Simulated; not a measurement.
# Cr3S4Se, PBE: a self-consistent calculation at fixed positions

Program: an electronic-structure code (development build), plane waves with its own PAW datasets. The cell is a crystal's, with a point defect. It was generated, and needn't be a real material.

## Input

Lengths are in Å, energies in eV and positions fractional. Keys for the starting density, mixing and convergence are left out.

```yaml
crystal:
  lattice:
    - [-0.012974, 3.745227, 0.014182]
    - [6.11476, -0.02155, 0.016659]
    - [-2.921918, 1.859522, -6.133696]
  atoms:
    - { symbol: Cr, position: [0.021562, 0.013852, 0.011556], spin: 3.0 }
    - { symbol: Cr, position: [0.29827, 0.687621, 0.453217], spin: -3.0 }
    - { symbol: Cr, position: [0.731024, 0.226365, 0.50211], spin: 3.0 }
    - { symbol: S, position: [0.38421, 0.007854, 0.268455] }
    - { symbol: S, position: [0.621203, 0.979999, 0.730648] }
    - { symbol: S, position: [0.882244, 0.465817, 0.22723] }
    - { symbol: S, position: [0.132451, 0.579968, 0.772887] }
    - { symbol: Se, position: [0.549556, 0.401586, 0.931039] }
kpoints:
  mp_grid: { grid: [5, 3, 3], shift: [0.0, 0.0, 0.5] }
magnetization:
  spin_polarized: true
  magnetic_field: 144.4
scf:
  occupations: { method: cold, width: 0.0484 }
hamiltonian:
  pseudopotentials: { kind: paw }
  xc: pbe
total_charge: 1
basis:
  ecutwfc: 420
```

## Result

- Free energy: -19221.1442 eV per cell, -2402.6430 eV per atom (its zero depends on the PAW datasets)
- Energy extrapolated to zero smearing: -19221.1443 eV per cell
- Valence electrons: 81
- k-points at the start of the run: 23
- Spin: collinear
- Total spin moment of the cell: about 3.1 μB

Electrons near each atom are the smooth valence density's integral over a sphere (radii in Å: Cr 1.40, S 1.32, Se 1.40). The spheres may overlap, only waves up to 11 Å⁻¹ are summed, and the values aren't ionic charges. The spin moments are the program's own, from other spheres that don't overlap.

| Atom | Electrons | Spin moment, μB |
|---|---|---|
| Cr 1 | 13.02 | 3.04 |
| Cr 2 | 13.00 | -3.05 |
| Cr 3 | 13.00 | 3.06 |
| S 4 | 5.32 | -0.08 |
| S 5 | 5.31 | -0.03 |
| S 6 | 5.34 | 0.02 |
| S 7 | 5.24 | -0.10 |
| Se 8 | 14.88 | -0.12 |

Long-wave Fourier components of the smooth valence density, as its integral over the cell times exp(-iG·r), in electrons:

| h k l | d, Å | Re | Im |
|---|---|---|---|
| 0 0 1 | 6.133 | 1.25 | 1.56 |
| 0 1 0 | 5.516 | -1.48 | -8.28 |
| 0 1 -1 | 5.428 | -0.63 | -3.05 |
| 1 0 0 | 3.590 | -5.67 | 2.48 |
| 1 0 1 | 3.574 | 0.95 | -3.69 |
| 0 1 1 | 3.431 | 4.94 | -9.09 |
| 0 1 -2 | 3.367 | 2.52 | 2.30 |
| 1 -1 1 | 3.203 | 31.3 | -10.8 |
| 1 1 0 | 3.184 | 32.2 | 5.00 |
| 0 0 2 | 3.066 | 23.3 | 12.0 |
| 0 2 -1 | 3.057 | 31.8 | 15.1 |
| 1 -1 0 | 2.860 | -8.22 | -3.05 |
| 1 1 1 | 2.830 | -7.52 | -0.41 |
| 1 1 -1 | 2.821 | 8.79 | -4.07 |

This state isn't known to be the ground state.
